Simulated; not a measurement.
# Yb4Cd2TeSb3, r2SCAN: a self-consistent calculation at fixed positions

Program: an electronic-structure code (development build), plane waves with its own PAW datasets. The cell is a crystal's, with a point defect. It was generated, and needn't be a real material.

## Input

Lengths are in Å, energies in eV and positions fractional. Keys for the starting density, mixing and convergence are left out.

```yaml
crystal:
  lattice:
    - [4.684652, 0.064533, -0.051304]
    - [2.220635, -9.077353, -0.052246]
    - [0.079737, -0.021919, -7.116047]
  atoms:
    - { symbol: Yb, position: [0.234493, 0.387006, 0.475627] }
    - { symbol: Yb, position: [0.674689, 0.621676, 0.958687] }
    - { symbol: Yb, position: [0.460521, 0.068963, 0.745304] }
    - { symbol: Yb, position: [0.590994, 0.963683, 0.289858] }
    - { symbol: Cd, position: [0.087809, 0.813418, 0.642637] }
    - { symbol: Cd, position: [0.943144, 0.189726, 0.0596] }
    - { symbol: Te, position: [0.013407, 0.85803, 0.993785] }
    - { symbol: Sb, position: [0.896847, 0.172255, 0.45515] }
    - { symbol: Sb, position: [0.3671, 0.338848, 0.991456] }
    - { symbol: Sb, position: [0.651248, 0.666205, 0.480852] }
kpoints:
  mp_grid: { grid: [4, 2, 3], shift: [0.5, 0.0, 0.5] }
magnetization:
  spin_polarized: false
scf:
  occupations: { method: methfessel_paxton, width: 0.1334 }
  lower_state_search: standard
hamiltonian:
  pseudopotentials: { kind: paw }
  xc: r2scan
basis:
  ecutwfc: 500
```

## Result

- Free energy: -98259.0170 eV per cell, -9825.9017 eV per atom (its zero depends on the PAW datasets)
- Energy extrapolated to zero smearing: -98259.0327 eV per cell
- Valence electrons: 197
- k-points at the start of the run: 12
- Spin: not polarised

Electrons near each atom are the smooth valence density's integral over a sphere (radii in Å: Yb 1.40, Cd 1.40, Te 1.40, Sb 1.40). The spheres may overlap, only waves up to 11 Å⁻¹ are summed, and the values aren't ionic charges.

| Atom | Electrons |
|---|---|
| Yb 1 | 22.01 |
| Yb 2 | 21.97 |
| Yb 3 | 22.06 |
| Yb 4 | 22.10 |
| Cd 5 | 18.84 |
| Cd 6 | 18.85 |
| Te 7 | 14.32 |
| Sb 8 | 13.31 |
| Sb 9 | 13.22 |
| Sb 10 | 13.15 |

Long-wave Fourier components of the smooth valence density, as its integral over the cell times exp(-iG·r), in electrons:

| h k l | d, Å | Re | Im |
|---|---|---|---|
| 0 1 0 | 9.107 | 25.0 | -4.23 |
| 0 0 1 | 7.115 | 0.38 | 6.52 |
| 0 1 1 | 5.624 | -13.1 | 0.70 |
| 0 1 -1 | 5.589 | 12.1 | 1.14 |
| 1 0 0 | 4.565 | -6.27 | 7.84 |
| 0 2 0 | 4.553 | -9.42 | -3.35 |
| 1 1 0 | 4.505 | -22.3 | 7.11 |
| 1 0 1 | 3.878 | 20.8 | 16.4 |
| 1 1 1 | 3.847 | 9.48 | -11.9 |
| 0 2 1 | 3.846 | 6.40 | -23.0 |
| 0 2 -1 | 3.824 | -19.0 | -9.47 |
| 1 0 -1 | 3.808 | -17.0 | 20.2 |
| 1 1 -1 | 3.767 | 19.9 | -18.6 |
| 1 -1 0 | 3.758 | 24.4 | 11.2 |

This state isn't known to be the ground state.
